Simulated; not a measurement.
# Cu2Ni2Sb4, r2SCAN: a self-consistent calculation at fixed positions

Program: an electronic-structure code (development build), plane waves with its own PAW datasets. The cell is strained, with displaced atoms. It was generated, and needn't be a real material.

## Input

Lengths are in Å, energies in eV and positions fractional. Keys for the starting density, mixing and convergence are left out.

```yaml
crystal:
  lattice:
    - [4.152198, -0.003852, -5.274708]
    - [-2.077666, 3.600005, 0.001394]
    - [4.160298, 0.004909, 5.281094]
  atoms:
    - { symbol: Cu, position: [0.006412, 0.034682, 0.015228] }
    - { symbol: Cu, position: [0.492987, 0.02575, 0.488977] }
    - { symbol: Ni, position: [0.271012, 0.015075, 0.758489] }
    - { symbol: Ni, position: [0.765658, 0.013559, 0.25886] }
    - { symbol: Sb, position: [0.035458, 0.709042, 0.289886] }
    - { symbol: Sb, position: [0.532988, 0.670414, 0.788508] }
    - { symbol: Sb, position: [0.474891, 0.355475, 0.195833] }
    - { symbol: Sb, position: [0.947101, 0.317117, 0.67572] }
kpoints:
  mp_grid: { grid: [3, 5, 3], shift: [0.0, 0.0, 0.0] }
magnetization:
  spin_polarized: false
scf:
  occupations: { method: fermi_dirac, width: 0.0474 }
  lower_state_search: "off"
hamiltonian:
  pseudopotentials: { kind: paw }
  xc: r2scan
basis:
  ecutwfc: 500
```

## Result

- Free energy: -50949.9444 eV per cell, -6368.7431 eV per atom (its zero depends on the PAW datasets)
- Energy extrapolated to zero smearing: -50949.9319 eV per cell
- Valence electrons: 134
- k-points at the start of the run: 23
- Spin: not polarised

Electrons near each atom are the smooth valence density's integral over a sphere (radii in Å: Cu 1.40, Ni 1.38, Sb 1.40). The spheres may overlap, only waves up to 11 Å⁻¹ are summed, and the values aren't ionic charges.

| Atom | Electrons |
|---|---|
| Cu 1 | 18.55 |
| Cu 2 | 18.62 |
| Ni 3 | 17.66 |
| Ni 4 | 17.83 |
| Sb 5 | 13.12 |
| Sb 6 | 13.07 |
| Sb 7 | 13.10 |
| Sb 8 | 13.05 |

Long-wave Fourier components of the smooth valence density, as the integral over the cell of the density times exp(-iG·r), in electrons:

| h k l | d, Å | Re | Im |
|---|---|---|---|
| 0 0 1 | 5.954 | -1.66 | -3.50 |
| 1 0 0 | 5.942 | -1.13 | 0.54 |
| 1 0 -1 | 5.278 | -2.72 | 2.81 |
| 1 -1 0 | 3.868 | 2.20 | -1.27 |
| 0 1 -1 | 3.867 | -2.30 | 3.03 |
| 0 1 0 | 3.600 | 42.3 | -7.11 |
| 1 0 1 | 3.600 | 39.0 | -7.55 |
| 1 -1 1 | 3.599 | 39.1 | -0.65 |
| 1 0 -2 | 3.164 | 0.83 | 4.24 |
| 2 0 -1 | 3.159 | 3.21 | -0.08 |
| 0 0 2 | 2.977 | -25.9 | -2.03 |
| 1 -1 -1 | 2.977 | 33.8 | 5.74 |
| 0 1 -2 | 2.974 | 31.7 | -12.6 |
| 2 -1 0 | 2.973 | -26.1 | 6.40 |

This state isn't known to be the ground state. Spin polarisation was switched off, and a magnetic state may lie much lower.
